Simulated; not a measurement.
# Ir4Ge4Er4, PBE: a self-consistent calculation at fixed positions

Program: an electronic-structure code (development build), plane waves with its own PAW datasets. The cell is disordered. It was generated, and needn't be a real material.

## Input

Lengths are in Å, energies in eV and positions fractional. Keys for the starting density, mixing and convergence are left out.

```yaml
crystal:
  lattice:
    - [6.359858, 0.487164, 0.718849]
    - [0.761952, 5.332328, -0.38765]
    - [-0.987053, 0.323454, 7.216588]
  atoms:
    - { symbol: Ir, position: [0.133146, 0.589976, 0.863274] }
    - { symbol: Ir, position: [0.884617, 0.160924, 0.418482] }
    - { symbol: Ir, position: [0.081183, 0.942244, 0.124022] }
    - { symbol: Ir, position: [0.675299, 0.824454, 0.285498] }
    - { symbol: Ge, position: [0.927734, 0.4745, 0.120713] }
    - { symbol: Ge, position: [0.740944, 0.854401, 0.617595] }
    - { symbol: Ge, position: [0.307213, 0.983714, 0.401597] }
    - { symbol: Ge, position: [0.707801, 0.279296, 0.721852] }
    - { symbol: Er, position: [0.142172, 0.082457, 0.749421] }
    - { symbol: Er, position: [0.54615, 0.722273, 0.918918] }
    - { symbol: Er, position: [0.404287, 0.278778, 0.126852] }
    - { symbol: Er, position: [0.111798, 0.578056, 0.458352] }
kpoints:
  mp_grid: { grid: [3, 4, 3], shift: [0.0, 0.0, 0.0] }
magnetization:
  spin_polarized: false
scf:
  occupations: { method: fermi_dirac }
  lower_state_search: "off"
hamiltonian:
  pseudopotentials: { kind: paw }
  xc: pbe
basis:
  ecutwfc: 420
```

## Result

- Free energy: -113266.8947 eV per cell, -9438.9079 eV per atom (its zero depends on the PAW datasets)
- Energy extrapolated to zero smearing: -113265.8385 eV per cell
- Valence electrons: 212
- k-points at the start of the run: 19
- Spin: not polarised

Electrons near each atom are the smooth valence density's integral over a sphere (radii in Å: Ir 1.40, Ge 1.40, Er 1.40). The spheres may overlap, only waves up to 11 Å⁻¹ are summed, and the values aren't ionic charges.

| Atom | Electrons |
|---|---|
| Ir 1 | 16.06 |
| Ir 2 | 16.06 |
| Ir 3 | 15.97 |
| Ir 4 | 16.11 |
| Ge 5 | 13.13 |
| Ge 6 | 13.25 |
| Ge 7 | 13.27 |
| Ge 8 | 13.03 |
| Er 9 | 20.24 |
| Er 10 | 20.19 |
| Er 11 | 20.11 |
| Er 12 | 20.18 |

Long-wave Fourier components of the smooth valence density, as its integral over the cell times exp(-iG·r), in electrons:

| h k l | d, Å | Re | Im |
|---|---|---|---|
| 0 0 1 | 7.283 | 3.29 | -6.31 |
| 1 0 0 | 6.280 | 22.7 | -10.1 |
| 0 1 0 | 5.279 | 13.6 | 9.92 |
| 1 0 -1 | 4.781 | -18.6 | -12.4 |
| 1 0 1 | 4.731 | -21.6 | -9.88 |
| 1 1 0 | 4.526 | -13.2 | -5.66 |
| 0 1 -1 | 4.365 | -16.5 | 5.33 |
| 0 1 1 | 4.189 | -19.5 | 0.67 |
| 1 1 -1 | 3.924 | -12.1 | -26.8 |
| 1 1 1 | 3.770 | 11.5 | 7.01 |
| 1 -1 0 | 3.684 | 2.73 | 5.37 |
| 0 0 2 | 3.641 | -5.03 | 5.63 |
| 1 -1 1 | 3.320 | 9.16 | -11.6 |
| 1 -1 -1 | 3.256 | 28.6 | -13.8 |

This state isn't known to be the ground state.
